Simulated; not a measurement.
# Ge8Pd2, a composed functional: a self-consistent calculation at fixed positions

Program: an electronic-structure code (development build), plane waves with its own PAW datasets. The cell is a known structure type with other elements put in, then strained and with its atoms displaced. It was generated, and needn't be a real material.

## Input

Lengths are in Å, energies in eV and positions fractional. Keys for the starting density, mixing and convergence are left out.

```yaml
crystal:
  lattice:
    - [-5.915153, -0.008038, 0.016876]
    - [-0.008075, -5.757355, -0.189883]
    - [-0.010975, 3.046827, 5.073211]
  atoms:
    - { symbol: Ge, position: [0.840798, 0.796598, 0.255438] }
    - { symbol: Ge, position: [0.191708, 0.46178, 0.272754] }
    - { symbol: Ge, position: [0.683095, 0.284246, 0.253018] }
    - { symbol: Ge, position: [0.347485, 0.984132, 0.277951] }
    - { symbol: Pd, position: [0.006934, 0.020653, 0.995667] }
    - { symbol: Pd, position: [0.491094, 0.489219, 0.996601] }
    - { symbol: Ge, position: [0.680701, 0.71436, 0.773228] }
    - { symbol: Ge, position: [0.345884, 0.03501, 0.703679] }
    - { symbol: Ge, position: [0.830278, 0.235507, 0.781978] }
    - { symbol: Ge, position: [0.174216, 0.516794, 0.721045] }
kpoints:
  mp_grid: { grid: [2, 2, 2], shift: [0, 0, 0] }
magnetization:
  spin_polarized: false
scf:
  occupations: { method: fermi_dirac }
hamiltonian:
  pseudopotentials: { kind: paw }
  xc: { exchange: pbesol, correlation: pbesol, exx: { coeff: 0.262 } }
basis:
  ecutwfc: 420
```

## Result

The hybrid ran on the mesh above. Its free energy and density were then corrected to a 3×4×4 mesh, by adding the change that a PBEsol run showed between the two meshes.

- Free energy: -47990.3869 eV per cell, -4799.0387 eV per atom (its zero depends on the PAW datasets)
- Valence electrons: 148
- k-points at the start of the run: 8
- Spin: not polarised

Electrons near each atom are the smooth valence density's integral over a sphere (radii in Å: Ge 1.40, Pd 1.40). The spheres may overlap, only waves up to 11 Å⁻¹ are summed, and the values aren't ionic charges.

| Atom | Electrons |
|---|---|
| Ge 1 | 12.82 |
| Ge 2 | 13.05 |
| Ge 3 | 12.99 |
| Ge 4 | 13.01 |
| Pd 5 | 17.81 |
| Pd 6 | 17.88 |
| Ge 7 | 12.92 |
| Ge 8 | 13.01 |
| Ge 9 | 13.05 |
| Ge 10 | 12.91 |

Long-wave Fourier components of the smooth valence density, as its integral over the cell times exp(-iG·r), in electrons:

| h k l | d, Å | Re | Im |
|---|---|---|---|
| 1 0 0 | 5.915 | -1.62 | -0.68 |
| 0 1 -1 | 5.126 | -1.55 | -0.06 |
| 0 0 1 | 4.970 | 24.4 | -0.02 |
| 0 1 0 | 4.838 | -0.68 | -6.43 |
| 1 -1 1 | 3.874 | 16.2 | 3.22 |
| 1 1 -1 | 3.873 | 14.7 | -0.39 |
| 1 0 1 | 3.816 | 0.96 | 9.31 |
| 1 0 -1 | 3.794 | 2.40 | 8.17 |
| 1 1 0 | 3.755 | 8.38 | 0.96 |
| 1 -1 0 | 3.735 | 11.9 | 1.49 |
| 2 0 0 | 2.958 | -17.9 | 6.40 |
| 0 1 -2 | 2.957 | 1.09 | 0.99 |
| 0 2 -1 | 2.874 | -14.2 | -1.30 |
| 0 1 1 | 2.791 | -1.83 | -4.70 |

This state isn't known to be the ground state.
